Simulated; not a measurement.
# As2Mn2Rb2, a composed functional: a self-consistent calculation at fixed positions

Program: an electronic-structure code (development build), plane waves with its own PAW datasets. The cell is strained, with displaced atoms. It was generated, and needn't be a real material.

## Input

Lengths are in Å, energies in eV and positions fractional. Keys for the starting density, mixing and convergence are left out.

```yaml
crystal:
  lattice:
    - [4.357145, 0.00816, 0.012927]
    - [0.00816, 4.345119, -0.01376]
    - [0.023691, -0.025219, 7.998195]
  atoms:
    - { symbol: As, position: [0.004826, 0.499241, 0.172735], spin: 0.0 }
    - { symbol: As, position: [0.525476, 0.024184, 0.817084], spin: 0.0 }
    - { symbol: Mn, position: [0.020842, 0.02003, 0.000946], spin: 4.5 }
    - { symbol: Mn, position: [0.499759, 0.494354, 0.000687], spin: -4.5 }
    - { symbol: Rb, position: [0.009535, 0.494341, 0.644976], spin: 0.0 }
    - { symbol: Rb, position: [0.49645, 0.010722, 0.347456], spin: 0.0 }
kpoints:
  mp_grid: { grid: [3, 3, 1], shift: [0, 0, 0] }
magnetization:
  spin_polarized: true
scf:
  occupations: { method: gaussian, width: 0.0206 }
hamiltonian:
  pseudopotentials: { kind: paw }
  xc: { exchange: pbesol, correlation: pbesol, exx: { coeff: 0.072 } }
basis:
  ecutwfc: 420
```

## Result

The hybrid ran on the mesh above. Its free energy and density were then corrected to a 4×4×3 mesh, by adding the change that a PBEsol run showed between the two meshes.

- Free energy: -23821.2901 eV per cell, -3970.2150 eV per atom (its zero depends on the PAW datasets)
- Valence electrons: 78
- k-points at the start of the run: 5
- Spin: collinear
- Total spin moment of the cell: about 0.0 μB

Electrons near each atom are the smooth valence density's integral over a sphere (radii in Å: As 1.40, Mn 1.40, Rb 1.40). The spheres may overlap, only waves up to 11 Å⁻¹ are summed, and the values aren't ionic charges. The spin moments are the program's own, from other spheres that don't overlap.

| Atom | Electrons | Spin moment, μB |
|---|---|---|
| As 1 | 14.24 | 0.00 |
| As 2 | 14.19 | 0.00 |
| Mn 3 | 14.15 | 3.85 |
| Mn 4 | 14.15 | -3.86 |
| Rb 5 | 7.50 | 0.00 |
| Rb 6 | 7.50 | 0.00 |

Long-wave Fourier components of the smooth valence density, as its integral over the cell times exp(-iG·r), in electrons:

| h k l | d, Å | Re | Im |
|---|---|---|---|
| 0 0 1 | 7.998 | 31.3 | 0.04 |
| 1 0 0 | 4.357 | 0.04 | -0.53 |
| 0 1 0 | 4.345 | -0.24 | -4.53 |
| 0 0 2 | 3.999 | 5.75 | -1.35 |
| 1 0 1 | 3.836 | -1.44 | -12.9 |
| 0 1 -1 | 3.828 | -2.00 | -14.5 |
| 1 0 -1 | 3.817 | 2.29 | 11.5 |
| 0 1 1 | 3.808 | 0.80 | 9.85 |
| 1 1 0 | 3.083 | -8.14 | 1.46 |
| 1 -1 0 | 3.071 | -8.21 | 0.06 |
| 1 0 2 | 2.955 | -0.41 | -25.5 |
| 0 1 -2 | 2.952 | -2.55 | -23.8 |
| 1 0 -2 | 2.938 | 2.80 | 21.1 |
| 0 1 2 | 2.933 | -0.17 | 22.6 |

This state isn't known to be the ground state.
